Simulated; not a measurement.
# Hf2Ni2Sn2, r2SCAN: a self-consistent calculation at fixed positions

Program: an electronic-structure code (development build), plane waves with its own PAW datasets. The cell is a slab in vacuum. It was generated, and needn't be a real material.

## Input

Lengths are in Å, energies in eV and positions fractional. Keys for the starting density, mixing and convergence are left out.

```yaml
crystal:
  lattice:
    - [4.351124, 0.0, 0.0]
    - [2.230578, 3.738193, 0.0]
    - [0.0, 0.0, 22.22575157]
  atoms:
    - { symbol: Hf, position: [0.071731, 0.07802, 0.38243926] }
    - { symbol: Hf, position: [0.41111, 0.404695, 0.54666872] }
    - { symbol: Ni, position: [0.755788, 0.707072, 0.46247184], spin: 2.0 }
    - { symbol: Ni, position: [0.117468, 0.038389, 0.61756074], spin: 2.0 }
    - { symbol: Sn, position: [0.36987, 0.460883, 0.43322124] }
    - { symbol: Sn, position: [0.757717, 0.700622, 0.58079751] }
kpoints:
  mp_grid: { grid: [5, 5, 1], shift: [0.5, 0.5, 0.0] }
magnetization:
  spin_polarized: true
scf:
  occupations: { method: gaussian, width: 0.2049 }
hamiltonian:
  pseudopotentials: { kind: paw }
  xc: r2scan
efield:
  axis: 3
  dipole_correction: true
basis:
  ecutwfc: 500
```

## Result

- Free energy: -55228.8643 eV per cell, -9204.8107 eV per atom (its zero depends on the PAW datasets)
- Energy extrapolated to zero smearing: -55228.8266 eV per cell
- Valence electrons: 116
- k-points at the start of the run: 13
- Spin: collinear
- Total spin moment of the cell: about 1.5 μB

Electrons near each atom are the smooth valence density's integral over a sphere (radii in Å: Hf 1.40, Ni 1.38, Sn 1.40). The spheres may overlap, only waves up to 11 Å⁻¹ are summed, and the values aren't ionic charges. The spin moments are the program's own, from other spheres that don't overlap.

| Atom | Electrons | Spin moment, μB |
|---|---|---|
| Hf 1 | 23.83 | 0.22 |
| Hf 2 | 24.21 | 0.05 |
| Ni 3 | 17.76 | 0.09 |
| Ni 4 | 17.43 | 0.61 |
| Sn 5 | 12.90 | 0.00 |
| Sn 6 | 12.82 | 0.03 |

Long-wave Fourier components of the smooth valence density, as its integral over the cell times exp(-iG·r), in electrons:

| h k l | d, Å | Re | Im |
|---|---|---|---|
| 0 0 1 | 22.226 | -99.0 | -0.92 |
| 0 0 2 | 11.113 | 56.6 | 0.12 |
| 0 0 3 | 7.409 | -8.20 | 2.44 |
| 0 0 4 | 5.556 | -26.4 | -5.15 |
| 0 0 5 | 4.445 | 37.5 | 6.12 |
| 1 1 0 | 3.785 | 8.54 | -7.57 |
| 0 1 0 | 3.738 | -1.06 | -2.50 |
| 1 0 0 | 3.736 | 6.20 | -11.4 |
| 1 1 1 | 3.731 | -7.83 | -1.50 |
| 1 1 -1 | 3.731 | -0.57 | 4.32 |
| 0 0 6 | 3.704 | -28.6 | -4.39 |
| 0 1 1 | 3.686 | 4.55 | -3.08 |
| 0 1 -1 | 3.686 | 9.72 | 3.26 |
| 1 0 1 | 3.685 | -0.10 | 0.78 |

This state isn't known to be the ground state.
